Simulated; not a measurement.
# B4Y2Ir6, PBE: a self-consistent calculation at fixed positions

Program: an electronic-structure code (development build), plane waves with its own PAW datasets. The cell is strained, with displaced atoms. It was generated, and needn't be a real material.

## Input

Lengths are in Å, energies in eV and positions fractional. Keys for the starting density, mixing and convergence are left out.

```yaml
crystal:
  lattice:
    - [2.716664, 5.003739, 0.016458]
    - [5.384101, 0.027426, 3.043794]
    - [0.097725, -0.05443, -6.186831]
  atoms:
    - { symbol: B, position: [0.672139, 0.648978, 0.82491] }
    - { symbol: B, position: [0.665957, 0.669305, 0.349642] }
    - { symbol: B, position: [0.328099, 0.321675, 0.660768] }
    - { symbol: B, position: [0.344009, 0.32425, 0.155424] }
    - { symbol: "Y", position: [0.008537, 0.998374, 0.008136] }
    - { symbol: "Y", position: [0.006881, 0.997358, 0.504468] }
    - { symbol: Ir, position: [0.518199, 0.991153, 0.244242] }
    - { symbol: Ir, position: [0.493311, 0.013852, 0.769355] }
    - { symbol: Ir, position: [0.497923, 0.503631, 0.490415] }
    - { symbol: Ir, position: [0.481044, 0.521418, 0.017777] }
    - { symbol: Ir, position: [0.996782, 0.492594, 0.48911] }
    - { symbol: Ir, position: [0.987172, 0.495513, 0.985447] }
kpoints:
  mp_grid: { grid: [4, 4, 4], shift: [0.0, 0.5, 0.5] }
magnetization:
  spin_polarized: false
scf:
  occupations: { method: fermi_dirac }
  lower_state_search: "off"
hamiltonian:
  pseudopotentials: { kind: paw }
  xc: pbe
basis:
  ecutwfc: 420
```

## Result

- Free energy: -79940.2654 eV per cell, -6661.6888 eV per atom (its zero depends on the PAW datasets)
- Energy extrapolated to zero smearing: -79940.1964 eV per cell
- Valence electrons: 136
- k-points at the start of the run: 32
- Spin: not polarised

Electrons near each atom are the smooth valence density's integral over a sphere (radii in Å: B 1.15, Y 1.40, Ir 1.40). The spheres may overlap, only waves up to 11 Å⁻¹ are summed, and the values aren't ionic charges.

| Atom | Electrons |
|---|---|
| B 1 | 3.11 |
| B 2 | 3.15 |
| B 3 | 2.99 |
| B 4 | 3.18 |
| Y 5 | 8.90 |
| Y 6 | 8.90 |
| Ir 7 | 16.24 |
| Ir 8 | 16.29 |
| Ir 9 | 16.25 |
| Ir 10 | 16.25 |
| Ir 11 | 16.14 |
| Ir 12 | 16.16 |

Long-wave Fourier components of the smooth valence density, as its integral over the cell times exp(-iG·r), in electrons:

| h k l | d, Å | Re | Im |
|---|---|---|---|
| 0 0 1 | 5.263 | 1.90 | -2.17 |
| 0 1 -1 | 5.121 | 0.14 | -0.20 |
| 1 0 0 | 5.003 | -15.9 | -0.14 |
| 1 1 0 | 4.774 | -15.7 | -2.07 |
| 0 1 0 | 4.773 | -15.6 | 0.65 |
| 1 1 -1 | 4.189 | -2.23 | 2.40 |
| 1 0 1 | 4.183 | -0.22 | 1.55 |
| 1 0 -1 | 3.245 | -3.02 | -2.76 |
| 1 -1 1 | 3.175 | 1.50 | -0.90 |
| 1 1 1 | 3.117 | -1.03 | -2.45 |
| 0 1 -2 | 3.092 | -44.5 | 2.85 |
| 1 2 -1 | 3.059 | -0.05 | -0.60 |
| 0 1 1 | 2.865 | 3.17 | 1.91 |
| 2 1 0 | 2.843 | -4.43 | -6.00 |

This state isn't known to be the ground state.
